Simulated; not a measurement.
# Sr3As3Na3, a composed functional: a self-consistent calculation at fixed positions

Program: an electronic-structure code (development build), plane waves with its own PAW datasets. The cell matches entry 8104016 of the Crystallography Open Database, at 1.046 times its volume per atom.

## Input

Lengths are in Å, energies in eV and positions fractional. Keys for the starting density, mixing and convergence are left out.

```yaml
crystal:
  lattice:
    - [3.974123, 6.88338, 0.0]
    - [-3.974123, 6.88338, 0.0]
    - [0.0, 0.0, 4.654835]
  atoms:
    - { symbol: Sr, position: [0.58365, 0.41635, 0.5] }
    - { symbol: Sr, position: [0.41635, 0.0, 0.5] }
    - { symbol: Sr, position: [0.0, 0.58365, 0.5] }
    - { symbol: As, position: [0.0, 0.0, 0.5] }
    - { symbol: As, position: [0.33333, 0.33334, 0.0] }
    - { symbol: As, position: [0.66667, 0.66666, 0.0] }
    - { symbol: Na, position: [0.24098, 0.75902, 0.0] }
    - { symbol: Na, position: [0.75902, 0.0, 0.0] }
    - { symbol: Na, position: [0.0, 0.24098, 0.0] }
kpoints:
  mp_grid: { grid: [3, 3, 4], shift: [0.0, 0.0, 0.5] }
magnetization:
  spin_polarized: false
scf:
  occupations: { method: cold, width: 0.1507 }
  lower_state_search: "off"
hamiltonian:
  pseudopotentials: { kind: paw }
  xc: { exchange: slater, correlation: lyp }
basis:
  ecutwfc: 420
```

## Result

- Free energy: -28787.5806 eV per cell, -3198.6201 eV per atom (its zero depends on the PAW datasets)
- Energy extrapolated to zero smearing: -28787.5806 eV per cell
- Valence electrons: 102
- k-points at the start of the run: 6
- Spin: not polarised

Electrons near each atom are the smooth valence density's integral over a sphere (radii in Å: Sr 1.40, As 1.40, Na 1.40). The spheres may overlap, only waves up to 11 Å⁻¹ are summed, and the values aren't ionic charges.

| Atom | Electrons |
|---|---|
| Sr 1 | 8.00 |
| Sr 2 | 8.00 |
| Sr 3 | 8.00 |
| As 4 | 13.95 |
| As 5 | 13.96 |
| As 6 | 13.96 |
| Na 7 | 8.36 |
| Na 8 | 8.36 |
| Na 9 | 8.36 |

Long-wave Fourier components of the smooth valence density, as its integral over the cell times exp(-iG·r), in electrons:

| h k l | d, Å | Re | Im |
|---|---|---|---|
| 1 0 0 | 6.883 | 3.20 | 0.00 |
| 0 1 0 | 6.883 | 3.20 | 0.00 |
| 1 1 0 | 6.883 | 3.20 | 0.00 |
| 0 0 1 | 4.655 | 15.4 | 0.00 |
| 1 -1 0 | 3.974 | 21.8 | 2.47 |
| 2 1 0 | 3.974 | 21.8 | -2.47 |
| 1 2 0 | 3.974 | 21.8 | 2.47 |
| 1 0 1 | 3.856 | -11.0 | 0.00 |
| 1 0 -1 | 3.856 | -11.0 | 0.00 |
| 0 1 1 | 3.856 | -11.0 | 0.00 |
| 0 1 -1 | 3.856 | -11.0 | 0.00 |
| 1 1 1 | 3.856 | -11.0 | 0.00 |
| 1 1 -1 | 3.856 | -11.0 | 0.00 |
| 2 0 0 | 3.442 | 3.73 | 0.00 |

This state isn't known to be the ground state.
